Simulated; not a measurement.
# Sr4Te4, r2SCAN: a self-consistent calculation at fixed positions

Program: an electronic-structure code (development build), plane waves with its own PAW datasets. The cell is strained, with displaced atoms. It was generated, and needn't be a real material.

## Input

Lengths are in Å, energies in eV and positions fractional. Keys for the starting density, mixing and convergence are left out.

```yaml
crystal:
  lattice:
    - [-3.267806, 0.033258, 3.220273]
    - [3.411544, -6.419288, 3.297493]
    - [3.247717, 6.321978, 3.2667]
  atoms:
    - { symbol: Sr, position: [0.013282, 0.971435, 0.005339] }
    - { symbol: Sr, position: [0.093015, 0.498395, 0.496472] }
    - { symbol: Sr, position: [0.496541, 0.012031, 0.505982] }
    - { symbol: Sr, position: [0.588803, 0.472843, 0.99271] }
    - { symbol: Te, position: [0.007221, 0.229139, 0.691988] }
    - { symbol: Te, position: [0.960136, 0.769288, 0.249185] }
    - { symbol: Te, position: [0.512428, 0.279669, 0.253579] }
    - { symbol: Te, position: [0.567925, 0.760413, 0.751455] }
kpoints:
  mp_grid: { grid: [4, 3, 3], shift: [0.5, 0.0, 0.0] }
magnetization:
  spin_polarized: false
scf:
  occupations: { method: cold, width: 0.0763 }
  lower_state_search: "off"
hamiltonian:
  pseudopotentials: { kind: paw }
  xc: r2scan
basis:
  ecutwfc: 500
```

## Result

- Free energy: -42213.9358 eV per cell, -5276.7420 eV per atom (its zero depends on the PAW datasets)
- Energy extrapolated to zero smearing: -42213.9358 eV per cell
- Valence electrons: 104
- k-points at the start of the run: 18
- Spin: not polarised

Electrons near each atom are the smooth valence density's integral over a sphere (radii in Å: Sr 1.40, Te 1.40). The spheres may overlap, only waves up to 11 Å⁻¹ are summed, and the values aren't ionic charges.

| Atom | Electrons |
|---|---|
| Sr 1 | 8.09 |
| Sr 2 | 8.09 |
| Sr 3 | 8.10 |
| Sr 4 | 8.05 |
| Te 5 | 14.35 |
| Te 6 | 14.33 |
| Te 7 | 14.34 |
| Te 8 | 14.31 |

Long-wave Fourier components of the smooth valence density, as its integral over the cell times exp(-iG·r), in electrons:

| h k l | d, Å | Re | Im |
|---|---|---|---|
| 0 1 0 | 7.613 | 1.92 | -0.38 |
| 0 0 1 | 7.462 | -5.38 | -0.73 |
| 0 1 -1 | 6.369 | 0.18 | 2.87 |
| 0 1 1 | 4.674 | -1.15 | 8.73 |
| 1 0 0 | 4.587 | 0.65 | 7.92 |
| 1 -1 0 | 3.965 | 11.0 | -2.90 |
| 1 0 -1 | 3.913 | -1.24 | 6.54 |
| 1 0 1 | 3.903 | -2.78 | 6.19 |
| 0 2 -1 | 3.897 | -4.97 | 5.64 |
| 1 1 0 | 3.894 | -2.47 | 2.81 |
| 0 1 -2 | 3.836 | 5.90 | -0.80 |
| 0 2 0 | 3.807 | -21.3 | 8.70 |
| 1 -1 1 | 3.748 | -22.6 | -11.3 |
| 0 0 2 | 3.731 | -19.0 | -6.95 |

This state isn't known to be the ground state.
